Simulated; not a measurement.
# NdCo3Sb2, r2SCAN +U: a self-consistent calculation at fixed positions

Program: an electronic-structure code (development build), plane waves with its own PAW datasets. The cell is a known structure type with other elements put in, at an estimated volume. It was generated, and needn't be a real material.

## Input

Lengths are in Å, energies in eV and positions fractional. Keys for the starting density, mixing and convergence are left out.

```yaml
crystal:
  lattice:
    - [6.184161, 0.0, 0.0]
    - [-3.092081, 5.355644, 0.0]
    - [0.0, 0.0, 3.527944]
  atoms:
    - { symbol: Nd, position: [0.0, 0.0, 0.0] }
    - { symbol: Co, position: [0.5, 0.0, 0.5] }
    - { symbol: Co, position: [0.5, 0.5, 0.5] }
    - { symbol: Co, position: [0.0, 0.5, 0.5] }
    - { symbol: Sb, position: [0.33333, 0.66667, 0.0] }
    - { symbol: Sb, position: [0.66667, 0.33333, 0.0] }
kpoints:
  mp_grid: { grid: [4, 4, 5], shift: [0.0, 0.0, 0.0] }
magnetization:
  spin_polarized: false
scf:
  occupations: { method: methfessel_paxton, width: 0.011 }
hamiltonian:
  pseudopotentials: { kind: paw }
  xc: r2scan
  hubbard:
    projectors: all-electron-ortho-atomic
    sites:
      - { species: Co, l: d, u_eff: 4.91 }
      - { species: Nd, l: f, u_eff: 2.14 }
basis:
  ecutwfc: 500
```

## Result

- Free energy: -35723.3078 eV per cell, -5953.8846 eV per atom (its zero depends on the PAW datasets)
- Energy extrapolated to zero smearing: -35723.3078 eV per cell
- Valence electrons: 95
- k-points at the start of the run: 12
- Spin: not polarised

Electrons near each atom are the smooth valence density's integral over a sphere (radii in Å: Nd 1.40, Co 1.39, Sb 1.40). The spheres may overlap, only waves up to 11 Å⁻¹ are summed, and the values aren't ionic charges.

| Atom | Electrons |
|---|---|
| Nd 1 | 11.44 |
| Co 2 | 16.86 |
| Co 3 | 16.86 |
| Co 4 | 16.86 |
| Sb 5 | 13.43 |
| Sb 6 | 13.43 |

Eigenvalues of the Hubbard occupation matrices (for one spin):

- Nd 1 4f: 0.01 0.01 0.01 0.01 0.01 0.81 0.97
- Co 2 3d: 0.53 0.74 0.91 0.94 0.95
- Co 3 3d: 0.53 0.74 0.91 0.94 0.95
- Co 4 3d: 0.53 0.74 0.91 0.94 0.95

Long-wave Fourier components of the smooth valence density, as its integral over the cell times exp(-iG·r), in electrons:

| h k l | d, Å | Re | Im |
|---|---|---|---|
| 0 1 0 | 5.356 | -17.2 | 0.00 |
| 1 0 0 | 5.356 | -17.2 | 0.00 |
| 1 -1 0 | 5.356 | -17.2 | 0.00 |
| 0 0 1 | 3.528 | -13.1 | 0.00 |
| 1 1 0 | 3.092 | 11.9 | 0.00 |
| 1 -2 0 | 3.092 | 11.9 | 0.00 |
| 2 -1 0 | 3.092 | 11.9 | 0.00 |
| 0 1 1 | 2.946 | 10.3 | 0.00 |
| 0 1 -1 | 2.946 | 10.3 | 0.00 |
| 1 0 1 | 2.946 | 10.3 | 0.00 |
| 1 0 -1 | 2.946 | 10.3 | 0.00 |
| 1 -1 1 | 2.946 | 10.3 | 0.00 |
| 1 -1 -1 | 2.946 | 10.3 | 0.00 |
| 0 2 0 | 2.678 | 33.4 | 0.00 |

This state isn't known to be the ground state.
